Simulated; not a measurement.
# Zr2Si2S2, PBE: a self-consistent calculation at fixed positions

Program: an electronic-structure code (development build), plane waves with its own PAW datasets. The cell is a known structure type with other elements put in, then strained and with its atoms displaced. It was generated, and needn't be a real material.

## Input

Lengths are in Å, energies in eV and positions fractional. Keys for the starting density, mixing and convergence are left out.

```yaml
crystal:
  lattice:
    - [3.561444, -0.078598, -0.006174]
    - [-0.078598, 3.487449, -0.004774]
    - [-0.01415, -0.010942, 8.208802]
  atoms:
    - { symbol: Zr, position: [0.025238, 0.503689, 0.242275] }
    - { symbol: Zr, position: [0.536308, 0.013189, 0.738413] }
    - { symbol: Si, position: [0.97625, 0.998573, 0.007791] }
    - { symbol: Si, position: [0.464302, 0.496325, 0.0034] }
    - { symbol: S, position: [0.035864, 0.506452, 0.611814] }
    - { symbol: S, position: [0.5161, 0.02236, 0.37483] }
kpoints:
  mp_grid: { grid: [5, 5, 3], shift: [0.0, 0.0, 0.5] }
magnetization:
  spin_polarized: false
scf:
  occupations: { method: fermi_dirac }
  lower_state_search: "off"
hamiltonian:
  pseudopotentials: { kind: paw }
  xc: pbe
basis:
  ecutwfc: 420
```

## Result

- Free energy: -11449.9663 eV per cell, -1908.3277 eV per atom (its zero depends on the PAW datasets)
- Energy extrapolated to zero smearing: -11449.9404 eV per cell
- Valence electrons: 44
- k-points at the start of the run: 38
- Spin: not polarised

Electrons near each atom are the smooth valence density's integral over a sphere (radii in Å: Zr 1.40, Si 1.40, S 1.32). The spheres may overlap, only waves up to 11 Å⁻¹ are summed, and the values aren't ionic charges.

| Atom | Electrons |
|---|---|
| Zr 1 | 10.24 |
| Zr 2 | 10.05 |
| Si 3 | 3.80 |
| Si 4 | 3.78 |
| S 5 | 5.41 |
| S 6 | 5.39 |

Long-wave Fourier components of the smooth valence density, as its integral over the cell times exp(-iG·r), in electrons:

| h k l | d, Å | Re | Im |
|---|---|---|---|
| 0 0 1 | 8.209 | -1.35 | -0.61 |
| 0 0 2 | 4.104 | -11.0 | -2.17 |
| 1 0 0 | 3.559 | 0.11 | -0.07 |
| 0 1 0 | 3.485 | -0.11 | -0.78 |
| 1 0 -1 | 3.269 | 2.54 | 8.76 |
| 1 0 1 | 3.261 | -1.16 | -8.67 |
| 0 1 -1 | 3.211 | -0.90 | -8.46 |
| 0 1 1 | 3.204 | -0.31 | 8.89 |
| 0 0 3 | 2.736 | 4.44 | 0.20 |
| 1 0 -2 | 2.693 | 0.91 | 3.65 |
| 1 0 2 | 2.684 | -0.40 | -4.58 |
| 0 1 -2 | 2.660 | -0.64 | -3.64 |
| 0 1 2 | 2.653 | 0.05 | 4.23 |
| 1 -1 0 | 2.547 | -12.0 | 1.84 |

This state isn't known to be the ground state.
